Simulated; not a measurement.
# Ag4O4, r2SCAN: a self-consistent calculation at fixed positions

Program: an electronic-structure code (development build), plane waves with its own PAW datasets. The cell is strained, with displaced atoms. It was generated, and needn't be a real material.

## Input

Lengths are in Å, energies in eV and positions fractional. Keys for the starting density, mixing and convergence are left out.

```yaml
crystal:
  lattice:
    - [5.748326, -0.170106, -0.073453]
    - [-0.101098, 3.489595, 0.058626]
    - [-1.688886, 0.13637, 5.410461]
  atoms:
    - { symbol: Ag, position: [0.026056, 0.987339, 0.042119] }
    - { symbol: Ag, position: [0.015055, 0.489879, 0.509717] }
    - { symbol: Ag, position: [0.53027, 0.028409, 0.517536] }
    - { symbol: Ag, position: [0.491695, 0.472692, 0.041675] }
    - { symbol: O, position: [0.283537, 0.364637, 0.216993] }
    - { symbol: O, position: [0.673234, 0.848762, 0.236722] }
    - { symbol: O, position: [0.703561, 0.6812, 0.752366] }
    - { symbol: O, position: [0.286083, 0.187201, 0.755282] }
kpoints:
  mp_grid: { grid: [4, 5, 4], shift: [0.5, 0.0, 0.0] }
magnetization:
  spin_polarized: false
scf:
  occupations: { method: fermi_dirac, width: 0.1172 }
  lower_state_search: "off"
hamiltonian:
  pseudopotentials: { kind: paw }
  xc: r2scan
basis:
  ecutwfc: 500
```

## Result

- Free energy: -32678.3294 eV per cell, -4084.7912 eV per atom (its zero depends on the PAW datasets)
- Energy extrapolated to zero smearing: -32678.2879 eV per cell
- Valence electrons: 100
- k-points at the start of the run: 40
- Spin: not polarised

Electrons near each atom are the smooth valence density's integral over a sphere (radii in Å: Ag 1.40, O 0.95). The spheres may overlap, only waves up to 11 Å⁻¹ are summed, and the values aren't ionic charges.

| Atom | Electrons |
|---|---|
| Ag 1 | 18.08 |
| Ag 2 | 17.97 |
| Ag 3 | 18.33 |
| Ag 4 | 19.01 |
| O 5 | 5.76 |
| O 6 | 5.67 |
| O 7 | 5.61 |
| O 8 | 5.61 |

Long-wave Fourier components of the smooth valence density, as its integral over the cell times exp(-iG·r), in electrons:

| h k l | d, Å | Re | Im |
|---|---|---|---|
| 1 0 0 | 5.461 | -6.33 | -2.61 |
| 0 0 1 | 5.386 | 0.80 | -5.54 |
| 1 0 -1 | 4.612 | 0.45 | -5.54 |
| 0 1 0 | 3.484 | -0.50 | -4.30 |
| 1 0 1 | 3.352 | -2.04 | -4.70 |
| 1 -1 0 | 3.000 | 13.4 | 0.55 |
| 0 1 1 | 2.969 | 0.75 | 2.04 |
| 0 1 -1 | 2.883 | -0.05 | 0.86 |
| 1 1 0 | 2.878 | -13.8 | 6.89 |
| 1 -1 -1 | 2.873 | 40.5 | 0.50 |
| 2 0 -1 | 2.810 | -0.14 | 9.48 |
| 1 0 -2 | 2.780 | 7.03 | -2.61 |
| 2 0 0 | 2.731 | 31.7 | -11.3 |
| 1 1 -1 | 2.695 | 36.1 | 6.18 |

This state isn't known to be the ground state.
